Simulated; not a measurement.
# ZrC, a composed functional: a self-consistent calculation at fixed positions

Program: an electronic-structure code (development build), plane waves with its own PAW datasets. The cell is a known structure type with other elements put in, at an estimated volume. It was generated, and needn't be a real material.

## Input

Lengths are in Å, energies in eV and positions fractional. Keys for the starting density, mixing and convergence are left out.

```yaml
crystal:
  lattice:
    - [0.0, 2.24571, 2.24571]
    - [2.24571, 0.0, 2.24571]
    - [2.24571, 2.24571, 0.0]
  atoms:
    - { symbol: Zr, position: [0.0, 0.0, 0.0] }
    - { symbol: C, position: [0.5, 0.5, 0.5] }
kpoints:
  mp_grid: { grid: [4, 4, 4], shift: [0, 0, 0] }
magnetization:
  spin_polarized: false
scf:
  occupations: { method: fermi_dirac }
hamiltonian:
  pseudopotentials: { kind: paw }
  xc:
    exchange: pbe
    correlation: pbe
    exx: { coeff: 0.118, omega: 0.108 }
basis:
  ecutwfc: 420
```

## Result

The hybrid ran on the mesh above. Its free energy and density were then corrected to a 7×7×7 mesh, by adding the change that a PBE run showed between the two meshes.

- Free energy: -4437.2543 eV per cell, -2218.6272 eV per atom (its zero depends on the PAW datasets)
- Valence electrons: 16
- k-points at the start of the run: 8
- Spin: not polarised

Electrons near each atom are the smooth valence density's integral over a sphere (radii in Å: Zr 1.40, C 1.06). The spheres may overlap, only waves up to 11 Å⁻¹ are summed, and the values aren't ionic charges.

| Atom | Electrons |
|---|---|
| Zr 1 | 10.64 |
| C 2 | 4.04 |

Long-wave Fourier components of the smooth valence density, as its integral over the cell times exp(-iG·r), in electrons:

| h k l | d, Å | Re | Im |
|---|---|---|---|
| 0 0 1 | 2.593 | 2.89 | 0.00 |
| 0 1 0 | 2.593 | 2.89 | 0.00 |
| 1 0 0 | 2.593 | 2.89 | 0.00 |
| 1 1 1 | 2.593 | 2.89 | 0.00 |
| 0 1 1 | 2.246 | 5.55 | 0.00 |
| 1 0 1 | 2.246 | 5.55 | 0.00 |
| 1 1 0 | 2.246 | 5.55 | 0.00 |
| 1 2 1 | 1.588 | 2.30 | 0.00 |
| 2 1 1 | 1.588 | 2.30 | 0.00 |
| 0 1 -1 | 1.588 | 2.30 | 0.00 |
| 1 0 -1 | 1.588 | 2.30 | 0.00 |
| 1 1 2 | 1.588 | 2.30 | 0.00 |
| 1 -1 0 | 1.588 | 2.30 | 0.00 |
| 0 1 2 | 1.354 | 0.67 | 0.00 |

This state isn't known to be the ground state.
